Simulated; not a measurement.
# V2As2Mg2, a composed functional: a self-consistent calculation at fixed positions

Program: an electronic-structure code (development build), plane waves with its own PAW datasets. The cell is a known structure type with other elements put in, at an estimated volume. It was generated, and needn't be a real material.

## Input

Lengths are in Å, energies in eV and positions fractional. Keys for the starting density, mixing and convergence are left out.

```yaml
crystal:
  lattice:
    - [3.99578321, 0.0, 0.0]
    - [0.0, 3.99578321, 0.0]
    - [0.0, 0.0, 6.29277943]
  atoms:
    - { symbol: V, position: [0.0, 0.0, 0.0] }
    - { symbol: V, position: [0.5, 0.5, 0.0] }
    - { symbol: As, position: [0.5, 0.0, 0.665] }
    - { symbol: As, position: [0.0, 0.5, 0.335] }
    - { symbol: Mg, position: [0.5, 0.0, 0.25] }
    - { symbol: Mg, position: [0.0, 0.5, 0.75] }
kpoints:
  mp_grid: { grid: [5, 5, 3], shift: [0.0, 0.0, 0.0] }
magnetization:
  spin_polarized: false
scf:
  occupations: { method: fermi_dirac, width: 0.0219 }
  lower_state_search: "off"
hamiltonian:
  pseudopotentials: { kind: paw }
  xc:
    exchange: { pbe: { weight: 1.0, kappa: 0.764, mu: 0.1635 } }
    correlation: pbesol
basis:
  ecutwfc: 420
```

## Result

- Free energy: -19298.9213 eV per cell, -3216.4869 eV per atom (its zero depends on the PAW datasets)
- Energy extrapolated to zero smearing: -19298.9145 eV per cell
- Valence electrons: 76
- k-points at the start of the run: 12
- Spin: not polarised

Electrons near each atom are the smooth valence density's integral over a sphere (radii in Å: V 1.40, As 1.40, Mg 1.40). The spheres may overlap, only waves up to 11 Å⁻¹ are summed, and the values aren't ionic charges.

| Atom | Electrons |
|---|---|
| V 1 | 12.23 |
| V 2 | 12.23 |
| As 3 | 14.02 |
| As 4 | 14.02 |
| Mg 5 | 9.40 |
| Mg 6 | 9.40 |

Long-wave Fourier components of the smooth valence density, as its integral over the cell times exp(-iG·r), in electrons:

| h k l | d, Å | Re | Im |
|---|---|---|---|
| 0 0 1 | 6.293 | 9.47 | 0.00 |
| 0 1 1 | 3.373 | 0.00 | 3.64 |
| 0 1 -1 | 3.373 | 0.00 | -3.64 |
| 1 0 1 | 3.373 | 0.00 | -3.64 |
| 1 0 -1 | 3.373 | 0.00 | 3.64 |
| 0 0 2 | 3.146 | -7.12 | 0.00 |
| 1 1 0 | 2.825 | -17.2 | 0.00 |
| 1 -1 0 | 2.825 | -17.2 | 0.00 |
| 1 1 1 | 2.578 | 23.8 | 0.00 |
| 1 1 -1 | 2.578 | 23.8 | 0.00 |
| 1 -1 1 | 2.578 | 23.8 | 0.00 |
| 1 -1 -1 | 2.578 | 23.8 | 0.00 |
| 0 1 2 | 2.472 | 0.00 | -15.3 |
| 0 1 -2 | 2.472 | 0.00 | 15.3 |

This state isn't known to be the ground state.
